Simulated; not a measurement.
# NaCl4, a composed functional: a self-consistent calculation at fixed positions

Program: an electronic-structure code (development build), plane waves with its own PAW datasets. The system is an isolated atom, molecule or cluster in a periodic box.

## Input

Lengths are in Å, energies in eV and positions fractional. Keys for the starting density, mixing and convergence are left out.

```yaml
crystal:
  lattice:
    - [11.437417, 0.0, 0.0]
    - [0.0, 11.437417, 0.0]
    - [0.0, 0.0, 11.437417]
  atoms:
    - { symbol: Na, position: [0.5, 0.5, 0.5], spin: 0.2 }
    - { symbol: Cl, position: [0.639365769, 0.639365769, 0.639365769], spin: 0.2 }
    - { symbol: Cl, position: [0.639365769, 0.360634231, 0.360634231], spin: 0.2 }
    - { symbol: Cl, position: [0.360634231, 0.639365769, 0.360634231], spin: 0.2 }
    - { symbol: Cl, position: [0.360634231, 0.360634231, 0.639365769], spin: 0.2 }
kpoints:
  mp_grid: { grid: [1, 1, 1], shift: [0, 0, 0] }
magnetization:
  spin_polarized: true
scf:
  occupations: { method: fermi_dirac }
hamiltonian:
  pseudopotentials: { kind: paw }
  xc: { exchange: pbesol, correlation: pbesol, exx: { coeff: 0.29 } }
basis:
  ecutwfc: 420
```

## Result

- Free energy: -5750.1064 eV per cell, -1150.0213 eV per atom (its zero depends on the PAW datasets)
- Energy extrapolated to zero smearing: -5750.0999 eV per cell
- Valence electrons: 37
- k-points at the start of the run: 1
- Spin: collinear
- Total spin moment of the cell: about 3.0 μB

Electrons near each atom are the smooth valence density's integral over a sphere (radii in Å: Na 1.40, Cl 1.28). The spheres may overlap, only waves up to 11 Å⁻¹ are summed, and the values aren't ionic charges. The spin moments are the program's own, from other spheres that don't overlap.

| Atom | Electrons | Spin moment, μB |
|---|---|---|
| Na 1 | 8.21 | 0.00 |
| Cl 2 | 5.93 | 0.62 |
| Cl 3 | 5.93 | 0.62 |
| Cl 4 | 5.93 | 0.62 |
| Cl 5 | 5.93 | 0.62 |

Long-wave Fourier components of the smooth valence density, as its integral over the cell times exp(-iG·r), in electrons:

| h k l | d, Å | Re | Im |
|---|---|---|---|
| 0 0 1 | 11.437 | -25.7 | 0.00 |
| 0 1 0 | 11.437 | -25.7 | 0.00 |
| 1 0 0 | 11.437 | -25.7 | 0.00 |
| 0 1 1 | 8.088 | 18.7 | 0.00 |
| 0 1 -1 | 8.088 | 18.7 | 0.00 |
| 1 0 1 | 8.088 | 18.7 | -0.02 |
| 1 0 -1 | 8.088 | 18.7 | -0.02 |
| 1 1 0 | 8.088 | 18.7 | 0.02 |
| 1 -1 0 | 8.088 | 18.7 | 0.02 |
| 1 1 1 | 6.603 | -14.5 | -11.1 |
| 1 1 -1 | 6.603 | -14.5 | 11.1 |
| 1 -1 1 | 6.603 | -14.5 | 11.1 |
| 1 -1 -1 | 6.603 | -14.5 | -11.1 |
| 0 0 2 | 5.719 | 3.75 | 0.00 |

This state isn't known to be the ground state.
